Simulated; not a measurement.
# Sn2Nb6, a composed functional: a self-consistent calculation at fixed positions

Program: an electronic-structure code (development build), plane waves with its own PAW datasets. The cell matches entry 1523423 of the Crystallography Open Database, at 1.022 times its volume per atom.

## Input

Lengths are in Å, energies in eV and positions fractional. Keys for the starting density, mixing and convergence are left out.

```yaml
crystal:
  lattice:
    - [5.32667705, 0.0, 0.0]
    - [0.0, 5.32667705, 0.0]
    - [0.0, 0.0, 5.32667705]
  atoms:
    - { symbol: Sn, position: [0.0, 0.0, 0.0] }
    - { symbol: Sn, position: [0.5, 0.5, 0.5] }
    - { symbol: Nb, position: [0.25, 0.0, 0.5] }
    - { symbol: Nb, position: [0.5, 0.75, 0.0] }
    - { symbol: Nb, position: [0.75, 0.0, 0.5] }
    - { symbol: Nb, position: [0.5, 0.25, 0.0] }
    - { symbol: Nb, position: [0.0, 0.5, 0.75] }
    - { symbol: Nb, position: [0.0, 0.5, 0.25] }
kpoints:
  mp_grid: { grid: [4, 4, 4], shift: [0.5, 0.5, 0.5] }
magnetization:
  spin_polarized: false
scf:
  occupations: { method: fermi_dirac, width: 0.0648 }
  lower_state_search: "off"
hamiltonian:
  pseudopotentials: { kind: paw }
  xc: { exchange: { slater: 0.49, rpw86: 0.51 }, correlation: lda }
basis:
  ecutwfc: 420
```

## Result

- Free energy: -39268.3653 eV per cell, -4908.5457 eV per atom (its zero depends on the PAW datasets)
- Energy extrapolated to zero smearing: -39268.2804 eV per cell
- Valence electrons: 106
- k-points at the start of the run: 4
- Spin: not polarised

Electrons near each atom are the smooth valence density's integral over a sphere (radii in Å: Sn 1.40, Nb 1.40). The spheres may overlap, only waves up to 11 Å⁻¹ are summed, and the values aren't ionic charges.

| Atom | Electrons |
|---|---|
| Sn 1 | 12.60 |
| Sn 2 | 12.60 |
| Nb 3 | 11.43 |
| Nb 4 | 11.43 |
| Nb 5 | 11.43 |
| Nb 6 | 11.43 |
| Nb 7 | 11.43 |
| Nb 8 | 11.43 |

Long-wave Fourier components of the smooth valence density, as its integral over the cell times exp(-iG·r), in electrons:

| h k l | d, Å | Re | Im |
|---|---|---|---|
| 0 1 1 | 3.767 | 2.46 | 0.00 |
| 0 1 -1 | 3.767 | 2.46 | 0.00 |
| 1 0 1 | 3.767 | 2.46 | 0.00 |
| 1 0 -1 | 3.767 | 2.46 | 0.00 |
| 1 1 0 | 3.767 | 2.46 | 0.00 |
| 1 -1 0 | 3.767 | 2.46 | 0.00 |
| 0 0 2 | 2.663 | 26.5 | 0.00 |
| 0 2 0 | 2.663 | 26.5 | 0.00 |
| 2 0 0 | 2.663 | 26.5 | 0.00 |
| 0 1 2 | 2.382 | 19.9 | 0.00 |
| 0 1 -2 | 2.382 | 19.9 | 0.00 |
| 0 2 1 | 2.382 | -19.9 | 0.00 |
| 0 2 -1 | 2.382 | -19.9 | 0.00 |
| 1 0 2 | 2.382 | -19.9 | 0.00 |

This state isn't known to be the ground state.
